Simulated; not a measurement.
# Y2Rh6, LDA: a self-consistent calculation at fixed positions

Program: an electronic-structure code (development build), plane waves with its own PAW datasets. The cell is a known structure type with other elements put in, then strained and with its atoms displaced. It was generated, and needn't be a real material.

## Input

Lengths are in Å, energies in eV and positions fractional. Keys for the starting density, mixing and convergence are left out.

```yaml
crystal:
  lattice:
    - [5.692496, -0.019491, -0.03646]
    - [-2.863127, 5.091458, 0.029132]
    - [-0.02926, 0.010103, 4.630043]
  atoms:
    - { symbol: "Y", position: [0.352952, 0.676909, 0.191654] }
    - { symbol: "Y", position: [0.647109, 0.314157, 0.729647] }
    - { symbol: Rh, position: [0.843194, 0.681641, 0.255521] }
    - { symbol: Rh, position: [0.177282, 0.839871, 0.719456] }
    - { symbol: Rh, position: [0.300051, 0.156042, 0.246389] }
    - { symbol: Rh, position: [0.144552, 0.331976, 0.722641] }
    - { symbol: Rh, position: [0.839451, 0.15591, 0.2368] }
    - { symbol: Rh, position: [0.641749, 0.800782, 0.729944] }
kpoints:
  mp_grid: { grid: [4, 4, 4], shift: [0.5, 0.5, 0.5] }
magnetization:
  spin_polarized: false
scf:
  occupations: { method: fermi_dirac }
  lower_state_search: "off"
hamiltonian:
  pseudopotentials: { kind: paw }
  xc: lda
basis:
  ecutwfc: 420
```

## Result

- Free energy: -45165.5979 eV per cell, -5645.6997 eV per atom (its zero depends on the PAW datasets)
- Energy extrapolated to zero smearing: -45165.4788 eV per cell
- Valence electrons: 124
- k-points at the start of the run: 32
- Spin: not polarised

Electrons near each atom are the smooth valence density's integral over a sphere (radii in Å: Y 1.40, Rh 1.40). The spheres may overlap, only waves up to 11 Å⁻¹ are summed, and the values aren't ionic charges.

| Atom | Electrons |
|---|---|
| Y 1 | 9.27 |
| Y 2 | 9.16 |
| Rh 3 | 16.23 |
| Rh 4 | 16.26 |
| Rh 5 | 16.26 |
| Rh 6 | 16.24 |
| Rh 7 | 16.24 |
| Rh 8 | 16.30 |

Long-wave Fourier components of the smooth valence density, as its integral over the cell times exp(-iG·r), in electrons:

| h k l | d, Å | Re | Im |
|---|---|---|---|
| 0 1 0 | 5.082 | 8.22 | 2.28 |
| 1 -1 0 | 4.981 | 8.54 | 2.93 |
| 1 0 0 | 4.952 | 7.30 | -2.55 |
| 0 0 1 | 4.630 | -3.97 | -0.06 |
| 0 1 1 | 3.430 | -9.48 | -4.20 |
| 0 1 -1 | 3.415 | 8.55 | 3.64 |
| 1 -1 -1 | 3.413 | 7.54 | 6.95 |
| 1 0 -1 | 3.397 | -11.6 | 4.77 |
| 1 -1 1 | 3.369 | -10.3 | -1.97 |
| 1 0 1 | 3.367 | 7.76 | -4.08 |
| 1 -2 0 | 2.920 | -10.7 | -3.36 |
| 1 1 0 | 2.903 | -9.59 | -6.98 |
| 2 -1 0 | 2.846 | -10.2 | -0.07 |
| 0 2 0 | 2.541 | -34.3 | -2.58 |

This state isn't known to be the ground state.
